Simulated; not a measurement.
# Mg2S8Al4, r2SCAN: a self-consistent calculation at fixed positions

Program: an electronic-structure code (development build), plane waves with its own PAW datasets. The cell is a crystal's, with a point defect. It was generated, and needn't be a real material.

## Input

Lengths are in Å, energies in eV and positions fractional. Keys for the starting density, mixing and convergence are left out.

```yaml
crystal:
  lattice:
    - [-0.055341, 5.251998, 5.099409]
    - [5.108436, -0.035932, 5.080001]
    - [5.119156, 5.243309, -0.046652]
  atoms:
    - { symbol: Mg, position: [0.998599, 0.998151, 0.007355] }
    - { symbol: Mg, position: [0.254266, 0.258808, 0.244037] }
    - { symbol: S, position: [0.623777, 0.623977, 0.626012] }
    - { symbol: Al, position: [0.11367, 0.62898, 0.628706] }
    - { symbol: Al, position: [0.624285, 0.635739, 0.126016] }
    - { symbol: Al, position: [0.622673, 0.123872, 0.631343] }
    - { symbol: S, position: [0.386847, 0.38045, 0.381617] }
    - { symbol: S, position: [0.395111, 0.868424, 0.874573] }
    - { symbol: S, position: [0.387543, 0.378793, 0.850637] }
    - { symbol: S, position: [0.870077, 0.399429, 0.866561] }
    - { symbol: S, position: [0.839508, 0.380282, 0.385415] }
    - { symbol: S, position: [0.861056, 0.86449, 0.865164] }
    - { symbol: Al, position: [0.39557, 0.852837, 0.379107] }
    - { symbol: S, position: [0.879421, 0.865294, 0.396509] }
kpoints:
  mp_grid: { grid: [3, 3, 3], shift: [0.0, 0.5, 0.0] }
magnetization:
  spin_polarized: false
scf:
  occupations: { method: fermi_dirac }
  lower_state_search: "off"
hamiltonian:
  pseudopotentials: { kind: paw }
  xc: r2scan
basis:
  ecutwfc: 500
```

## Result

- Free energy: -13269.8566 eV per cell, -947.8469 eV per atom (its zero depends on the PAW datasets)
- Energy extrapolated to zero smearing: -13269.8112 eV per cell
- Valence electrons: 80
- k-points at the start of the run: 14
- Spin: not polarised

Electrons near each atom are the smooth valence density's integral over a sphere (radii in Å: Mg 1.40, S 1.32, Al 1.40). The spheres may overlap, only waves up to 11 Å⁻¹ are summed, and the values aren't ionic charges.

| Atom | Electrons |
|---|---|
| Mg 1 | 9.20 |
| Mg 2 | 9.25 |
| S 3 | 5.14 |
| Al 4 | 2.10 |
| Al 5 | 2.16 |
| Al 6 | 2.05 |
| S 7 | 5.41 |
| S 8 | 5.37 |
| S 9 | 5.37 |
| S 10 | 5.43 |
| S 11 | 5.36 |
| S 12 | 5.47 |
| Al 13 | 2.16 |
| S 14 | 5.38 |

Long-wave Fourier components of the smooth valence density, as its integral over the cell times exp(-iG·r), in electrons:

| h k l | d, Å | Re | Im |
|---|---|---|---|
| 1 0 0 | 6.005 | 3.73 | 0.26 |
| 0 0 1 | 5.992 | 4.81 | -0.57 |
| 0 1 0 | 5.973 | 0.03 | -4.34 |
| 1 1 1 | 5.919 | 7.82 | 3.15 |
| 1 0 1 | 5.265 | -0.67 | -5.76 |
| 0 1 1 | 5.141 | 0.11 | -0.17 |
| 1 1 0 | 5.113 | -0.08 | 0.82 |
| 1 -1 0 | 3.694 | 20.6 | -1.05 |
| 0 1 -1 | 3.678 | 20.4 | 0.53 |
| 1 1 2 | 3.663 | 10.6 | -0.92 |
| 2 1 1 | 3.658 | 10.8 | -2.46 |
| 1 0 -1 | 3.649 | 15.5 | -0.43 |
| 1 2 1 | 3.602 | 15.4 | -0.70 |
| 1 -1 1 | 3.168 | 4.31 | -7.27 |

This state isn't known to be the ground state.
